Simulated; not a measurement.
# Al2S8As2, PBE: a self-consistent calculation at fixed positions

Program: an electronic-structure code (development build), plane waves with its own PAW datasets. The cell is a known structure type with other elements put in, then strained and with its atoms displaced. It was generated, and needn't be a real material.

## Input

Lengths are in Å, energies in eV and positions fractional. Keys for the starting density, mixing and convergence are left out.

```yaml
crystal:
  lattice:
    - [5.684409, -0.010694, -0.021895]
    - [-0.010809, 5.735043, 0.027943]
    - [-0.03532, 0.0446, 9.200843]
  atoms:
    - { symbol: Al, position: [0.490822, 0.01341, 0.501849] }
    - { symbol: S, position: [0.195579, 0.279132, 0.129743] }
    - { symbol: S, position: [0.79694, 0.727991, 0.123605] }
    - { symbol: S, position: [0.204608, 0.7421, 0.868567] }
    - { symbol: S, position: [0.799485, 0.273871, 0.871605] }
    - { symbol: Al, position: [0.994321, 0.992219, 0.999632] }
    - { symbol: S, position: [0.739771, 0.804565, 0.628438] }
    - { symbol: S, position: [0.240026, 0.191123, 0.63397] }
    - { symbol: S, position: [0.74225, 0.197964, 0.37234] }
    - { symbol: S, position: [0.270642, 0.816322, 0.365861] }
    - { symbol: As, position: [0.983394, 0.483883, 0.006938] }
    - { symbol: As, position: [0.980404, 0.007219, 0.503078] }
kpoints:
  mp_grid: { grid: [3, 3, 2], shift: [0.0, 0.5, 0.0] }
magnetization:
  spin_polarized: false
scf:
  occupations: { method: cold, width: 0.2827 }
  lower_state_search: "off"
hamiltonian:
  pseudopotentials: { kind: paw }
  xc: pbe
basis:
  ecutwfc: 420
```

## Result

- Free energy: -18006.8728 eV per cell, -1500.5727 eV per atom (its zero depends on the PAW datasets)
- Energy extrapolated to zero smearing: -18006.8728 eV per cell
- Valence electrons: 84
- k-points at the start of the run: 10
- Spin: not polarised

Electrons near each atom are the smooth valence density's integral over a sphere (radii in Å: Al 1.40, S 1.32, As 1.40). The spheres may overlap, only waves up to 11 Å⁻¹ are summed, and the values aren't ionic charges.

| Atom | Electrons |
|---|---|
| Al 1 | 3.17 |
| S 2 | 5.56 |
| S 3 | 5.56 |
| S 4 | 5.34 |
| S 5 | 5.58 |
| Al 6 | 2.57 |
| S 7 | 5.48 |
| S 8 | 5.47 |
| S 9 | 5.53 |
| S 10 | 5.37 |
| As 11 | 15.10 |
| As 12 | 14.64 |

Long-wave Fourier components of the smooth valence density, as its integral over the cell times exp(-iG·r), in electrons:

| h k l | d, Å | Re | Im |
|---|---|---|---|
| 0 0 1 | 9.200 | 0.28 | -0.13 |
| 0 1 0 | 5.735 | 7.98 | -1.87 |
| 1 0 0 | 5.684 | 30.8 | 2.84 |
| 0 1 1 | 4.888 | -30.8 | 0.81 |
| 1 0 -1 | 4.852 | 7.19 | -0.36 |
| 0 1 -1 | 4.846 | -30.4 | -1.35 |
| 1 0 1 | 4.819 | 7.27 | 0.03 |
| 0 0 2 | 4.600 | 25.4 | -1.47 |
| 1 -1 0 | 4.045 | -1.18 | 2.11 |
| 1 1 0 | 4.030 | -0.71 | -2.94 |
| 1 -1 -1 | 3.720 | -20.6 | -3.08 |
| 1 1 1 | 3.693 | -20.2 | -1.77 |
| 1 1 -1 | 3.689 | -20.3 | -3.71 |
| 1 -1 1 | 3.686 | -20.2 | -1.07 |

This state isn't known to be the ground state.
